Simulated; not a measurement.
# Co2Bi2S2, a composed functional: a self-consistent calculation at fixed positions

Program: an electronic-structure code (development build), plane waves with its own PAW datasets. The cell is a known structure type with other elements put in, at an estimated volume. It was generated, and needn't be a real material.

## Input

Lengths are in Å, energies in eV and positions fractional. Keys for the starting density, mixing and convergence are left out.

```yaml
crystal:
  lattice:
    - [2.12227228, 3.4597381, 0.0]
    - [2.12227228, -3.4597381, 0.0]
    - [0.0, 0.0, -8.331188]
  atoms:
    - { symbol: Co, position: [0.4328, 0.5672, 0.7514], spin: 3.0 }
    - { symbol: Co, position: [0.5672, 0.4328, 0.2514], spin: -3.0 }
    - { symbol: Bi, position: [0.995, 0.005, 0.5] }
    - { symbol: Bi, position: [0.005, 0.995, 0.0] }
    - { symbol: S, position: [0.7859, 0.2141, 0.7516] }
    - { symbol: S, position: [0.2141, 0.7859, 0.2516] }
kpoints:
  mp_grid: { grid: [5, 5, 2], shift: [0, 0, 0] }
magnetization:
  spin_polarized: true
scf:
  occupations: { method: fermi_dirac }
hamiltonian:
  pseudopotentials: { kind: paw }
  xc: { exchange: pbesol, correlation: pbesol, exx: { coeff: 0.052 } }
basis:
  ecutwfc: 420
```

## Result

- Free energy: -36460.8719 eV per cell, -6076.8120 eV per atom (its zero depends on the PAW datasets)
- Energy extrapolated to zero smearing: -36460.8080 eV per cell
- Valence electrons: 76
- k-points at the start of the run: 18
- Spin: collinear
- Total spin moment of the cell: about 0.0 μB

Electrons near each atom are the smooth valence density's integral over a sphere (radii in Å: Co 1.39, Bi 1.40, S 1.32). The spheres may overlap, only waves up to 11 Å⁻¹ are summed, and the values aren't ionic charges. The spin moments are the program's own, from other spheres that don't overlap.

| Atom | Electrons | Spin moment, μB |
|---|---|---|
| Co 1 | 16.49 | 1.56 |
| Co 2 | 16.49 | -1.56 |
| Bi 3 | 12.83 | 0.00 |
| Bi 4 | 12.83 | 0.00 |
| S 5 | 5.49 | 0.05 |
| S 6 | 5.49 | -0.05 |

Long-wave Fourier components of the smooth valence density, as its integral over the cell times exp(-iG·r), in electrons:

| h k l | d, Å | Re | Im |
|---|---|---|---|
| 0 0 2 | 4.166 | -15.6 | 0.66 |
| 0 1 0 | 3.618 | -4.75 | 0.00 |
| 1 0 0 | 3.618 | -4.75 | 0.00 |
| 1 -1 0 | 3.460 | 30.1 | 0.00 |
| 0 1 1 | 3.319 | -4.89 | 0.58 |
| 0 1 -1 | 3.319 | 4.89 | 0.58 |
| 1 0 1 | 3.319 | 4.89 | -0.58 |
| 1 0 -1 | 3.319 | -4.89 | -0.58 |
| 1 -1 1 | 3.195 | -21.8 | -0.86 |
| 1 -1 -1 | 3.195 | 21.8 | -0.86 |
| 0 1 2 | 2.732 | 34.9 | -0.36 |
| 0 1 -2 | 2.732 | 34.9 | 0.36 |
| 1 0 2 | 2.732 | 34.9 | -0.36 |
| 1 0 -2 | 2.732 | 34.9 | 0.36 |

This state isn't known to be the ground state.
